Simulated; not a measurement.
# Tb2P4Au2, a composed functional +U: a self-consistent calculation at fixed positions

Program: an electronic-structure code (development build), plane waves with its own PAW datasets. The cell is a known structure type with other elements put in, then strained and with its atoms displaced. It was generated, and needn't be a real material.

## Input

Lengths are in Å, energies in eV and positions fractional. Keys for the starting density, mixing and convergence are left out.

```yaml
crystal:
  lattice:
    - [4.012443, 0.01107, -0.002846]
    - [0.01107, 4.049064, 0.006627]
    - [-0.007223, 0.016819, 10.121799]
  atoms:
    - { symbol: Tb, position: [0.224879, 0.213703, 0.268054] }
    - { symbol: Tb, position: [0.775164, 0.757772, 0.787118] }
    - { symbol: P, position: [0.778969, 0.292862, 0.982687] }
    - { symbol: P, position: [0.29508, 0.75858, 0.008061] }
    - { symbol: P, position: [0.690268, 0.73195, 0.332812] }
    - { symbol: P, position: [0.250668, 0.325314, 0.634714] }
    - { symbol: Au, position: [0.706534, 0.175189, 0.514527] }
    - { symbol: Au, position: [0.319457, 0.773815, 0.518364] }
kpoints:
  mp_grid: { grid: [5, 5, 2], shift: [0.0, 0.5, 0.5] }
magnetization:
  spin_polarized: false
scf:
  occupations: { method: cold, width: 0.2687 }
hamiltonian:
  pseudopotentials: { kind: paw }
  xc: { exchange: r2scan, correlation: pbe }
  hubbard:
    projectors: all-electron-ortho-atomic
    sites: [{ species: Tb, l: f, u_eff: 6.49 }]
basis:
  ecutwfc: 500
```

## Result

- Free energy: -49261.6804 eV per cell, -6157.7100 eV per atom (its zero depends on the PAW datasets)
- Energy extrapolated to zero smearing: -49261.6921 eV per cell
- Valence electrons: 96
- k-points at the start of the run: 25
- Spin: not polarised

Electrons near each atom are the smooth valence density's integral over a sphere (radii in Å: Tb 1.40, P 1.39, Au 1.40). The spheres may overlap, only waves up to 11 Å⁻¹ are summed, and the values aren't ionic charges.

| Atom | Electrons |
|---|---|
| Tb 1 | 16.60 |
| Tb 2 | 16.61 |
| P 3 | 4.26 |
| P 4 | 4.18 |
| P 5 | 4.74 |
| P 6 | 5.23 |
| Au 7 | 18.43 |
| Au 8 | 18.57 |

Eigenvalues of the Hubbard occupation matrices (for one spin):

- Tb 1 4f: 0.01 0.01 0.02 1.00 1.00 1.00 1.00
- Tb 2 4f: 0.01 0.01 0.01 1.00 1.00 1.00 1.00

Long-wave Fourier components of the smooth valence density, as its integral over the cell times exp(-iG·r), in electrons:

| h k l | d, Å | Re | Im |
|---|---|---|---|
| 0 0 1 | 10.122 | -30.1 | 3.07 |
| 0 0 2 | 5.061 | 6.94 | 3.85 |
| 0 1 0 | 4.049 | 10.2 | 2.21 |
| 1 0 0 | 4.012 | -6.92 | 0.77 |
| 0 1 1 | 3.764 | -29.7 | 1.23 |
| 0 1 -1 | 3.755 | 13.6 | 5.92 |
| 1 0 -1 | 3.732 | 31.7 | 4.39 |
| 1 0 1 | 3.728 | -11.8 | 4.21 |
| 0 0 3 | 3.374 | -20.1 | 11.9 |
| 0 1 2 | 3.167 | -0.83 | 1.04 |
| 0 1 -2 | 3.157 | 8.67 | 1.10 |
| 1 0 -2 | 3.146 | -4.37 | -1.42 |
| 1 0 2 | 3.142 | -18.6 | 3.64 |
| 1 1 0 | 2.858 | -3.33 | -1.71 |

This state isn't known to be the ground state.
